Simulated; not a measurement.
# C6Sc2Al6, PBE: a self-consistent calculation at fixed positions

Program: an electronic-structure code (development build), plane waves with its own PAW datasets. The cell is strained, with displaced atoms. It was generated, and needn't be a real material.

## Input

Lengths are in Å, energies in eV and positions fractional. Keys for the starting density, mixing and convergence are left out.

```yaml
crystal:
  lattice:
    - [3.237959, 0.015727, -0.02014]
    - [-1.605359, 2.847673, 0.016266]
    - [-0.100708, 0.035774, 15.884938]
  atoms:
    - { symbol: C, position: [0.333958, 0.659866, 0.249722] }
    - { symbol: C, position: [0.672611, 0.334879, 0.750187] }
    - { symbol: C, position: [0.341195, 0.664656, 0.58856] }
    - { symbol: C, position: [0.663619, 0.334909, 0.08601] }
    - { symbol: C, position: [0.334371, 0.667369, 0.912779] }
    - { symbol: C, position: [0.656235, 0.316802, 0.413727] }
    - { symbol: Sc, position: [0.001493, 0.007558, 0.000821] }
    - { symbol: Sc, position: [0.001896, 0.007207, 0.498909] }
    - { symbol: Al, position: [0.330243, 0.671008, 0.129102] }
    - { symbol: Al, position: [0.65586, 0.325117, 0.631407] }
    - { symbol: Al, position: [0.330575, 0.669044, 0.369572] }
    - { symbol: Al, position: [0.677179, 0.337633, 0.869438] }
    - { symbol: Al, position: [0.325808, 0.665568, 0.749784] }
    - { symbol: Al, position: [0.660806, 0.31798, 0.249612] }
kpoints:
  mp_grid: { grid: [6, 6, 2], shift: [0.5, 0.0, 0.0] }
magnetization:
  spin_polarized: false
scf:
  occupations: { method: fermi_dirac }
  lower_state_search: "off"
hamiltonian:
  pseudopotentials: { kind: paw }
  xc: pbe
basis:
  ecutwfc: 420
```

## Result

- Free energy: -9005.8496 eV per cell, -643.2750 eV per atom (its zero depends on the PAW datasets)
- Energy extrapolated to zero smearing: -9005.8426 eV per cell
- Valence electrons: 64
- k-points at the start of the run: 36
- Spin: not polarised

Electrons near each atom are the smooth valence density's integral over a sphere (radii in Å: C 1.06, Sc 1.40, Al 1.40). The spheres may overlap, only waves up to 11 Å⁻¹ are summed, and the values aren't ionic charges.

| Atom | Electrons |
|---|---|
| C 1 | 4.37 |
| C 2 | 4.39 |
| C 3 | 4.00 |
| C 4 | 4.02 |
| C 5 | 4.00 |
| C 6 | 4.01 |
| Sc 7 | 10.05 |
| Sc 8 | 10.03 |
| Al 9 | 3.28 |
| Al 10 | 3.33 |
| Al 11 | 3.28 |
| Al 12 | 3.31 |
| Al 13 | 3.36 |
| Al 14 | 3.34 |

Long-wave Fourier components of the smooth valence density, as its integral over the cell times exp(-iG·r), in electrons:

| h k l | d, Å | Re | Im |
|---|---|---|---|
| 0 0 1 | 15.884 | 0.06 | -0.02 |
| 0 0 2 | 7.942 | 13.9 | -0.01 |
| 0 0 3 | 5.295 | 0.12 | -0.39 |
| 0 0 4 | 3.971 | 12.5 | 0.11 |
| 0 0 5 | 3.177 | 0.06 | -0.70 |
| 0 1 0 | 2.855 | 3.70 | -0.75 |
| 1 0 0 | 2.828 | 3.43 | -0.13 |
| 0 1 1 | 2.813 | 0.00 | -0.06 |
| 0 1 -1 | 2.808 | -0.42 | 0.32 |
| 1 -1 0 | 2.805 | 3.77 | 0.60 |
| 1 0 -1 | 2.789 | 0.65 | -0.02 |
| 1 0 1 | 2.780 | -0.28 | 0.07 |
| 1 -1 -1 | 2.768 | -0.33 | 0.07 |
| 1 -1 1 | 2.756 | 0.29 | -0.24 |

This state isn't known to be the ground state.
